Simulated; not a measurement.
# Cr6Sb2O6, PBE: a self-consistent calculation at fixed positions

Program: an electronic-structure code (development build), plane waves with its own PAW datasets. The cell is a known structure type with other elements put in, then strained and with its atoms displaced. It was generated, and needn't be a real material.

## Input

Lengths are in Å, energies in eV and positions fractional. Keys for the starting density, mixing and convergence are left out.

```yaml
crystal:
  lattice:
    - [-0.01079, 3.347752, -0.006471]
    - [5.615311, -1.692086, -0.006724]
    - [-0.823012, 1.693673, -8.833353]
  atoms:
    - { symbol: Cr, position: [0.621594, 0.789367, 0.556426] }
    - { symbol: Cr, position: [0.366511, 0.205388, 0.445612] }
    - { symbol: Cr, position: [0.62378, 0.345561, 0.096759] }
    - { symbol: Cr, position: [0.378976, 0.639842, 0.901933] }
    - { symbol: Cr, position: [0.144942, 0.099853, 0.788822] }
    - { symbol: Cr, position: [0.835303, 0.887657, 0.206624] }
    - { symbol: Sb, position: [0.122421, 0.555457, 0.311876] }
    - { symbol: Sb, position: [0.864145, 0.439237, 0.68949] }
    - { symbol: O, position: [0.183748, 0.961399, 0.587539] }
    - { symbol: O, position: [0.804518, 0.020812, 0.40558] }
    - { symbol: O, position: [0.41751, 0.07321, 0.20503] }
    - { symbol: O, position: [0.559857, 0.925235, 0.803524] }
    - { symbol: O, position: [0.181389, 0.318132, 0.988015] }
    - { symbol: O, position: [0.846568, 0.696418, 0.013428] }
kpoints:
  mp_grid: { grid: [6, 3, 2], shift: [0.5, 0.5, 0.5] }
magnetization:
  spin_polarized: false
scf:
  occupations: { method: fermi_dirac }
  lower_state_search: "off"
hamiltonian:
  pseudopotentials: { kind: paw }
  xc: pbe
basis:
  ecutwfc: 420
```

## Result

- Free energy: -36635.4587 eV per cell, -2616.8185 eV per atom (its zero depends on the PAW datasets)
- Energy extrapolated to zero smearing: -36635.0853 eV per cell
- Valence electrons: 150
- k-points at the start of the run: 18
- Spin: not polarised

Electrons near each atom are the smooth valence density's integral over a sphere (radii in Å: Cr 1.40, Sb 1.40, O 0.95). The spheres may overlap, only waves up to 11 Å⁻¹ are summed, and the values aren't ionic charges.

| Atom | Electrons |
|---|---|
| Cr 1 | 13.87 |
| Cr 2 | 13.78 |
| Cr 3 | 14.08 |
| Cr 4 | 14.10 |
| Cr 5 | 14.06 |
| Cr 6 | 14.20 |
| Sb 7 | 13.32 |
| Sb 8 | 13.34 |
| O 9 | 5.82 |
| O 10 | 5.81 |
| O 11 | 5.74 |
| O 12 | 5.73 |
| O 13 | 5.75 |
| O 14 | 5.74 |

Long-wave Fourier components of the smooth valence density, as its integral over the cell times exp(-iG·r), in electrons:

| h k l | d, Å | Re | Im |
|---|---|---|---|
| 0 0 1 | 8.832 | -1.60 | 0.03 |
| 0 1 0 | 5.587 | 3.79 | 0.63 |
| 0 1 -1 | 4.927 | -12.8 | -0.03 |
| 0 1 1 | 4.540 | -15.3 | -0.61 |
| 0 0 2 | 4.416 | -4.98 | -0.02 |
| 0 1 -2 | 3.627 | -6.28 | 0.37 |
| 0 1 2 | 3.321 | -7.94 | -0.30 |
| 1 -1 1 | 3.177 | -4.08 | 0.54 |
| 1 0 0 | 3.163 | -4.10 | -0.04 |
| 1 -1 0 | 3.144 | 11.2 | -0.31 |
| 1 0 1 | 3.138 | 5.86 | 0.34 |
| 0 0 3 | 2.944 | -8.37 | -0.12 |
| 1 -1 2 | 2.856 | -9.44 | 0.04 |
| 1 0 -1 | 2.839 | -8.63 | 0.39 |

This state isn't known to be the ground state.
